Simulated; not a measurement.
# HoO4, a composed functional: a self-consistent calculation at fixed positions

Program: an electronic-structure code (development build), plane waves with its own PAW datasets. The system is an isolated atom, molecule or cluster in a periodic box.

## Input

Lengths are in Å, energies in eV and positions fractional. Keys for the starting density, mixing and convergence are left out.

```yaml
crystal:
  lattice:
    - [10.700931, 0.0, 0.0]
    - [0.0, 10.510609, 0.0]
    - [0.0, 0.0, 10.37745]
  atoms:
    - { symbol: Ho, position: [0.513583343, 0.46098378, 0.482111797], spin: 4 }
    - { symbol: O, position: [0.334933805, 0.398765471, 0.38887878] }
    - { symbol: O, position: [0.497347353, 0.659001328, 0.541151559] }
    - { symbol: O, position: [0.665066195, 0.441094861, 0.345374221] }
    - { symbol: O, position: [0.54445057, 0.340998672, 0.654625779] }
kpoints:
  mp_grid: { grid: [1, 1, 1], shift: [0.0, 0.0, 0.0] }
magnetization:
  spin_polarized: true
scf:
  occupations: { method: gaussian, width: 0.0107 }
hamiltonian:
  pseudopotentials: { kind: paw }
  xc: { exchange: { pbe: 0.17, rpw86: 0.83 }, correlation: vwn5 }
basis:
  ecutwfc: 420
```

## Result

- Free energy: -13764.7128 eV per cell, -2752.9426 eV per atom (its zero depends on the PAW datasets)
- Energy extrapolated to zero smearing: -13764.7128 eV per cell
- Valence electrons: 45
- k-points at the start of the run: 1
- Spin: collinear
- Total spin moment of the cell: about 9.0 μB

Electrons near each atom are the smooth valence density's integral over a sphere (radii in Å: Ho 1.40, O 0.95). The spheres may overlap, only waves up to 11 Å⁻¹ are summed, and the values aren't ionic charges. The spin moments are the program's own, from other spheres that don't overlap.

| Atom | Electrons | Spin moment, μB |
|---|---|---|
| Ho 1 | 18.90 | 3.96 |
| O 2 | 5.26 | 1.16 |
| O 3 | 5.30 | 1.05 |
| O 4 | 5.31 | 1.04 |
| O 5 | 5.28 | 1.10 |

Long-wave Fourier components of the smooth valence density, as its integral over the cell times exp(-iG·r), in electrons:

| h k l | d, Å | Re | Im |
|---|---|---|---|
| 1 0 0 | 10.701 | -37.2 | 3.24 |
| 0 1 0 | 10.511 | -35.7 | -10.5 |
| 0 0 1 | 10.377 | -36.3 | -4.49 |
| 1 1 0 | 7.498 | 30.0 | 4.06 |
| 1 -1 0 | 7.498 | 28.6 | -10.2 |
| 1 0 1 | 7.450 | 30.9 | -1.11 |
| 1 0 -1 | 7.450 | 31.4 | -1.58 |
| 0 1 1 | 7.385 | 27.7 | 12.5 |
| 0 1 -1 | 7.385 | 31.0 | 0.10 |
| 1 1 1 | 6.078 | -25.9 | -3.61 |
| 1 1 -1 | 6.078 | -24.2 | -1.67 |
| 1 -1 1 | 6.078 | -25.7 | 1.69 |
| 1 -1 -1 | 6.078 | -24.6 | 9.49 |
| 2 0 0 | 5.351 | 22.0 | -5.73 |

This state isn't known to be the ground state.
